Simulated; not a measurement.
# F6ReK2, r2SCAN: a self-consistent calculation at fixed positions

Program: an electronic-structure code (development build), plane waves with its own PAW datasets. The cell is a slab in vacuum. It was generated, and needn't be a real material.

## Input

Lengths are in Å, energies in eV and positions fractional. Keys for the starting density, mixing and convergence are left out.

```yaml
crystal:
  lattice:
    - [5.690045, 0.0, 0.0]
    - [2.903525, -5.273831, 0.0]
    - [0.0, 0.0, 14.268771]
  atoms:
    - { symbol: F, position: [0.696379, 0.141977, 0.088235] }
    - { symbol: F, position: [0.182648, 0.14055, 0.085265] }
    - { symbol: F, position: [0.177388, 0.660007, 0.088227] }
    - { symbol: F, position: [0.370749, 0.776371, 0.229411] }
    - { symbol: F, position: [0.886757, 0.272661, 0.234177] }
    - { symbol: F, position: [0.891369, 0.783471, 0.23308] }
    - { symbol: Re, position: [0.04055, 0.96357, 0.15487] }
    - { symbol: K, position: [0.390908, 0.272723, 0.252576] }
    - { symbol: K, position: [0.682493, 0.651184, 0.062703] }
kpoints:
  mp_grid: { grid: [4, 4, 1], shift: [0.5, 0.5, 0.0] }
magnetization:
  spin_polarized: false
scf:
  occupations: { method: fermi_dirac }
  lower_state_search: "off"
hamiltonian:
  pseudopotentials: { kind: paw }
  xc: r2scan
basis:
  ecutwfc: 500
```

## Result

- Free energy: -18828.9902 eV per cell, -2092.1100 eV per atom (its zero depends on the PAW datasets)
- Energy extrapolated to zero smearing: -18828.7948 eV per cell
- Valence electrons: 75
- k-points at the start of the run: 8
- Spin: not polarised

Electrons near each atom are the smooth valence density's integral over a sphere (radii in Å: F 0.96, Re 1.40, K 1.40). The spheres may overlap, only waves up to 11 Å⁻¹ are summed, and the values aren't ionic charges.

| Atom | Electrons |
|---|---|
| F 1 | 6.75 |
| F 2 | 6.77 |
| F 3 | 6.80 |
| F 4 | 6.74 |
| F 5 | 6.74 |
| F 6 | 6.73 |
| Re 7 | 14.31 |
| K 8 | 7.79 |
| K 9 | 7.79 |

Long-wave Fourier components of the smooth valence density, as the integral over the cell of the density times exp(-iG·r), in electrons:

| h k l | d, Å | Re | Im |
|---|---|---|---|
| 0 0 1 | 14.269 | 36.1 | -55.7 |
| 0 0 2 | 7.134 | -17.8 | -40.1 |
| 0 1 0 | 5.274 | 12.7 | 3.19 |
| 1 1 0 | 5.031 | 12.9 | 0.02 |
| 1 0 0 | 4.984 | 11.8 | -2.92 |
| 0 1 1 | 4.947 | 8.37 | -7.06 |
| 0 1 -1 | 4.947 | 5.36 | 14.1 |
| 0 0 3 | 4.756 | -15.8 | -2.94 |
| 1 1 1 | 4.745 | 8.31 | -12.7 |
| 1 1 -1 | 4.745 | 5.77 | 9.17 |
| 1 0 1 | 4.706 | 3.48 | -10.3 |
| 1 0 -1 | 4.706 | 10.2 | 9.34 |
| 0 1 2 | 4.241 | -0.84 | -10.3 |
| 0 1 -2 | 4.241 | -8.53 | 12.3 |

This state isn't known to be the ground state.
